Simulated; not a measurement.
# Pt4Au3Pd, a composed functional: a self-consistent calculation at fixed positions

Program: an electronic-structure code (development build), plane waves with its own PAW datasets. The cell is a crystal's, with a point defect. It was generated, and needn't be a real material.

## Input

Lengths are in Å, energies in eV and positions fractional. Keys for the starting density, mixing and convergence are left out.

```yaml
crystal:
  lattice:
    - [3.397347, 3.412515, -3.402642]
    - [-3.394404, 3.398979, 3.392049]
    - [3.394149, -0.003825, 3.395619]
  atoms:
    - { symbol: Pt, position: [0.234698, 0.231283, 0.453399] }
    - { symbol: Pt, position: [0.726541, 0.726909, 0.429381] }
    - { symbol: Pt, position: [0.528458, 0.996701, 0.999276] }
    - { symbol: Pt, position: [0.942854, 0.478314, 0.019397] }
    - { symbol: Au, position: [0.992451, 0.987575, 0.956449] }
    - { symbol: Au, position: [0.484308, 0.47032, 0.01469] }
    - { symbol: Au, position: [0.712797, 0.214313, 0.534323] }
    - { symbol: Pd, position: [0.231492, 0.718186, 0.48026] }
kpoints:
  mp_grid: { grid: [3, 3, 4], shift: [0.0, 0.0, 0.0] }
magnetization:
  spin_polarized: false
scf:
  occupations: { method: fermi_dirac }
  lower_state_search: "off"
hamiltonian:
  pseudopotentials: { kind: paw }
  xc:
    exchange: { pbe: { weight: 1.0, kappa: 0.498, mu: 0.1793 } }
    correlation: pbe
basis:
  ecutwfc: 420
```

## Result

- Free energy: -95946.2361 eV per cell, -11993.2795 eV per atom (its zero depends on the PAW datasets)
- Energy extrapolated to zero smearing: -95946.0688 eV per cell
- Valence electrons: 147
- k-points at the start of the run: 19
- Spin: not polarised

Electrons near each atom are the smooth valence density's integral over a sphere (radii in Å: Pt 1.40, Au 1.40, Pd 1.40). The spheres may overlap, only waves up to 11 Å⁻¹ are summed, and the values aren't ionic charges.

| Atom | Electrons |
|---|---|
| Pt 1 | 16.65 |
| Pt 2 | 16.67 |
| Pt 3 | 16.69 |
| Pt 4 | 16.66 |
| Au 5 | 17.67 |
| Au 6 | 17.76 |
| Au 7 | 17.73 |
| Pd 8 | 16.94 |

Long-wave Fourier components of the smooth valence density, as its integral over the cell times exp(-iG·r), in electrons:

| h k l | d, Å | Re | Im |
|---|---|---|---|
| 1 0 0 | 5.564 | -3.40 | 7.46 |
| 0 1 0 | 5.549 | 0.47 | -4.09 |
| 1 -1 0 | 4.803 | 1.16 | -1.34 |
| 0 0 1 | 4.801 | 2.26 | -7.96 |
| 1 0 -1 | 3.638 | 3.45 | 3.95 |
| 0 1 -1 | 3.633 | -5.55 | -9.93 |
| 1 0 1 | 3.632 | -1.50 | 9.89 |
| 0 1 1 | 3.629 | 5.31 | 5.56 |
| 1 1 0 | 3.406 | 3.15 | 5.08 |
| 1 -1 -1 | 3.397 | 4.85 | 3.69 |
| 1 -1 1 | 3.395 | 4.38 | -8.63 |
| 2 -1 0 | 2.901 | 2.56 | -9.34 |
| 1 -2 0 | 2.895 | 1.28 | 4.81 |
| 2 0 0 | 2.782 | -1.33 | -6.00 |

This state isn't known to be the ground state.
